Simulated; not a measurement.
# Ca2Pt4, PBEsol: a self-consistent calculation at fixed positions

Program: an electronic-structure code (development build), plane waves with its own PAW datasets. The cell is a known structure type with other elements put in, then strained and with its atoms displaced. It was generated, and needn't be a real material.

## Input

Lengths are in Å, energies in eV and positions fractional. Keys for the starting density, mixing and convergence are left out.

```yaml
crystal:
  lattice:
    - [0.102644, 4.161458, 4.144275]
    - [4.287806, 0.002831, 4.244088]
    - [4.272923, 4.246389, 0.017713]
  atoms:
    - { symbol: Ca, position: [0.032962, 0.976216, 0.016285] }
    - { symbol: Ca, position: [0.166989, 0.246003, 0.266194] }
    - { symbol: Pt, position: [0.618642, 0.652444, 0.592515] }
    - { symbol: Pt, position: [0.110375, 0.613413, 0.673784] }
    - { symbol: Pt, position: [0.618213, 0.707025, 0.069337] }
    - { symbol: Pt, position: [0.65753, 0.119049, 0.666112] }
kpoints:
  mp_grid: { grid: [4, 4, 4], shift: [0.0, 0.5, 0.0] }
magnetization:
  spin_polarized: false
scf:
  occupations: { method: gaussian, width: 0.2636 }
  lower_state_search: "off"
hamiltonian:
  pseudopotentials: { kind: paw }
  xc: pbesol
basis:
  ecutwfc: 420
```

## Result

- Free energy: -53124.0079 eV per cell, -8854.0013 eV per atom (its zero depends on the PAW datasets)
- Energy extrapolated to zero smearing: -53123.9230 eV per cell
- Valence electrons: 92
- k-points at the start of the run: 32
- Spin: not polarised

Electrons near each atom are the smooth valence density's integral over a sphere (radii in Å: Ca 1.40, Pt 1.40). The spheres may overlap, only waves up to 11 Å⁻¹ are summed, and the values aren't ionic charges.

| Atom | Electrons |
|---|---|
| Ca 1 | 8.33 |
| Ca 2 | 8.38 |
| Pt 3 | 16.68 |
| Pt 4 | 16.75 |
| Pt 5 | 16.88 |
| Pt 6 | 16.85 |

Long-wave Fourier components of the smooth valence density, as its integral over the cell times exp(-iG·r), in electrons:

| h k l | d, Å | Re | Im |
|---|---|---|---|
| 1 1 1 | 4.902 | -23.4 | -6.31 |
| 0 1 0 | 4.899 | -5.12 | 19.5 |
| 0 0 1 | 4.875 | -6.47 | 19.4 |
| 1 0 0 | 4.745 | -7.21 | 14.6 |
| 0 1 1 | 4.227 | 2.58 | 0.70 |
| 1 0 1 | 4.201 | -4.89 | -4.53 |
| 1 1 0 | 4.184 | -7.02 | -2.82 |
| 1 2 1 | 3.016 | 9.14 | 0.53 |
| 1 1 2 | 3.012 | 7.71 | -16.5 |
| 0 1 -1 | 2.994 | 13.5 | 7.27 |
| 1 -1 0 | 2.949 | 8.25 | 11.0 |
| 2 1 1 | 2.935 | 5.99 | -5.12 |
| 1 0 -1 | 2.932 | 10.9 | 0.47 |
| 1 2 2 | 2.575 | 15.9 | -19.7 |

This state isn't known to be the ground state.
